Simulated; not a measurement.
# B6Be4, HSE06: a self-consistent calculation at fixed positions

Program: an electronic-structure code (development build), plane waves with its own PAW datasets. The cell is a known structure type with other elements put in, at an estimated volume. It was generated, and needn't be a real material.

## Input

Lengths are in Å, energies in eV and positions fractional. Keys for the starting density, mixing and convergence are left out.

```yaml
crystal:
  lattice:
    - [2.81273, 0.0, 0.0]
    - [1.406365, -8.418022, 0.0]
    - [0.0, 0.0, -2.745627]
  atoms:
    - { symbol: B, position: [0.0236, 0.9528, 0.75] }
    - { symbol: B, position: [0.9764, 0.0472, 0.25] }
    - { symbol: Be, position: [0.7037, 0.5926, 0.75] }
    - { symbol: Be, position: [0.2963, 0.4074, 0.25] }
    - { symbol: B, position: [0.8287, 0.3426, 0.75] }
    - { symbol: B, position: [0.1713, 0.6574, 0.25] }
    - { symbol: B, position: [0.1186, 0.7628, 0.75] }
    - { symbol: B, position: [0.8814, 0.2372, 0.25] }
    - { symbol: Be, position: [0.42766, 0.14468, 0.75] }
    - { symbol: Be, position: [0.57234, 0.85532, 0.25] }
kpoints:
  mp_grid: { grid: [4, 1, 4], shift: [0, 0, 0] }
magnetization:
  spin_polarized: false
scf:
  occupations: { method: gaussian, width: 0.0279 }
hamiltonian:
  pseudopotentials: { kind: paw }
  xc: hse06
basis:
  ecutwfc: 420
```

## Result

The hybrid ran on the mesh above. Its free energy and density were then corrected to a 6×2×7 mesh, by adding the change that a PBE run showed between the two meshes.

- Free energy: -1305.2678 eV per cell, -130.5268 eV per atom (its zero depends on the PAW datasets)
- Valence electrons: 26
- k-points at the start of the run: 9
- Spin: not polarised

Electrons near each atom are the smooth valence density's integral over a sphere (radii in Å: B 1.15, Be 1.31). The spheres may overlap, only waves up to 11 Å⁻¹ are summed, and the values aren't ionic charges.

| Atom | Electrons |
|---|---|
| B 1 | 3.91 |
| B 2 | 3.91 |
| Be 3 | 2.67 |
| Be 4 | 2.67 |
| B 5 | 3.53 |
| B 6 | 3.53 |
| B 7 | 3.88 |
| B 8 | 3.88 |
| Be 9 | 2.66 |
| Be 10 | 2.66 |

Long-wave Fourier components of the smooth valence density, as its integral over the cell times exp(-iG·r), in electrons:

| h k l | d, Å | Re | Im |
|---|---|---|---|
| 0 1 0 | 8.418 | 1.87 | 0.00 |
| 0 2 0 | 4.209 | -1.92 | 0.00 |
| 0 3 0 | 2.806 | 2.93 | 0.00 |
| 1 0 0 | 2.774 | 4.81 | 0.00 |
| 1 1 0 | 2.774 | 4.82 | 0.00 |
| 0 1 1 | 2.610 | -0.99 | 0.00 |
| 0 1 -1 | 2.610 | 0.99 | 0.00 |
| 1 2 0 | 2.515 | -1.11 | 0.00 |
| 1 -1 0 | 2.515 | -1.13 | 0.00 |
| 0 2 1 | 2.300 | -2.09 | 0.00 |
| 0 2 -1 | 2.300 | 2.09 | 0.00 |
| 1 3 0 | 2.159 | 0.64 | 0.00 |
| 1 -2 0 | 2.159 | 0.63 | 0.00 |
| 0 4 0 | 2.104 | 0.72 | 0.00 |

This state isn't known to be the ground state.
